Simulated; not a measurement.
# Sr4Pt4In2, PBE with spin-orbit coupling: a self-consistent calculation at fixed positions

Program: an electronic-structure code (development build), plane waves with its own PAW datasets. The cell is a known structure type with other elements put in, then strained and with its atoms displaced. It was generated, and needn't be a real material.

## Input

Lengths are in Å, energies in eV and positions fractional. Keys for the starting density, mixing and convergence are left out.

```yaml
crystal:
  lattice:
    - [-0.015927, 5.848193, -0.033288]
    - [5.1342, -2.937935, -0.004765]
    - [1.953382, 0.039331, -7.893811]
  atoms:
    - { symbol: Sr, position: [0.460815, 0.665317, 0.66369] }
    - { symbol: Sr, position: [0.787312, 0.2758, 0.848467] }
    - { symbol: Sr, position: [0.491658, 0.271814, 0.36217] }
    - { symbol: Sr, position: [0.218344, 0.697044, 0.131097] }
    - { symbol: Pt, position: [0.295189, 0.267927, 0.984713] }
    - { symbol: Pt, position: [0.013397, 0.757235, 0.530107] }
    - { symbol: Pt, position: [0.723041, 0.656114, 0.020605] }
    - { symbol: Pt, position: [0.96482, 0.25184, 0.515817] }
    - { symbol: In, position: [0.153811, 0.018872, 0.731717] }
    - { symbol: In, position: [0.896423, 0.09253, 0.238327] }
kpoints:
  mp_grid: { grid: [4, 4, 3], shift: [0.0, 0.5, 0.0] }
magnetization:
  noncollinear: true
  spin_orbit: true
scf:
  occupations: { method: fermi_dirac }
hamiltonian:
  pseudopotentials: { kind: paw_fr }
  xc: pbe
basis:
  ecutwfc: 420
```

## Result

- Free energy: -75614.6748 eV per cell, -7561.4675 eV per atom (its zero depends on the PAW datasets)
- Energy extrapolated to zero smearing: -75614.6110 eV per cell
- Valence electrons: 138
- k-points at the start of the run: 24
- Spin: spinor wavefunctions, with every site's spin moment under 0.01 μB

Electrons near each atom are the smooth valence density's integral over a sphere (radii in Å: Sr 1.40, Pt 1.40, In 1.40). The spheres may overlap, only waves up to 11 Å⁻¹ are summed, and the values aren't ionic charges.

| Atom | Electrons |
|---|---|
| Sr 1 | 8.16 |
| Sr 2 | 8.18 |
| Sr 3 | 8.16 |
| Sr 4 | 8.13 |
| Pt 5 | 17.14 |
| Pt 6 | 17.08 |
| Pt 7 | 17.02 |
| Pt 8 | 17.07 |
| In 9 | 11.91 |
| In 10 | 11.63 |

Long-wave Fourier components of the smooth valence density, as its integral over the cell times exp(-iG·r), in electrons:

| h k l | d, Å | Re | Im |
|---|---|---|---|
| 0 0 1 | 7.885 | 0.50 | 5.73 |
| 1 -1 0 | 5.058 | 23.8 | -5.78 |
| 1 0 0 | 5.023 | 26.0 | -1.99 |
| 0 1 0 | 4.971 | 1.39 | -10.7 |
| 0 1 1 | 4.763 | -13.2 | 0.35 |
| 1 0 1 | 4.518 | -16.6 | 1.74 |
| 1 -1 -1 | 4.498 | 12.9 | -7.23 |
| 1 -1 1 | 4.052 | 26.4 | -2.04 |
| 1 0 -1 | 4.002 | -31.6 | -1.30 |
| 0 0 2 | 3.943 | 27.1 | -11.7 |
| 0 1 -1 | 3.806 | -7.05 | -1.66 |
| 0 1 2 | 3.538 | 5.08 | 3.96 |
| 1 0 2 | 3.324 | 2.68 | -6.62 |
| 1 -1 -2 | 3.298 | 5.48 | -8.15 |

This state isn't known to be the ground state.
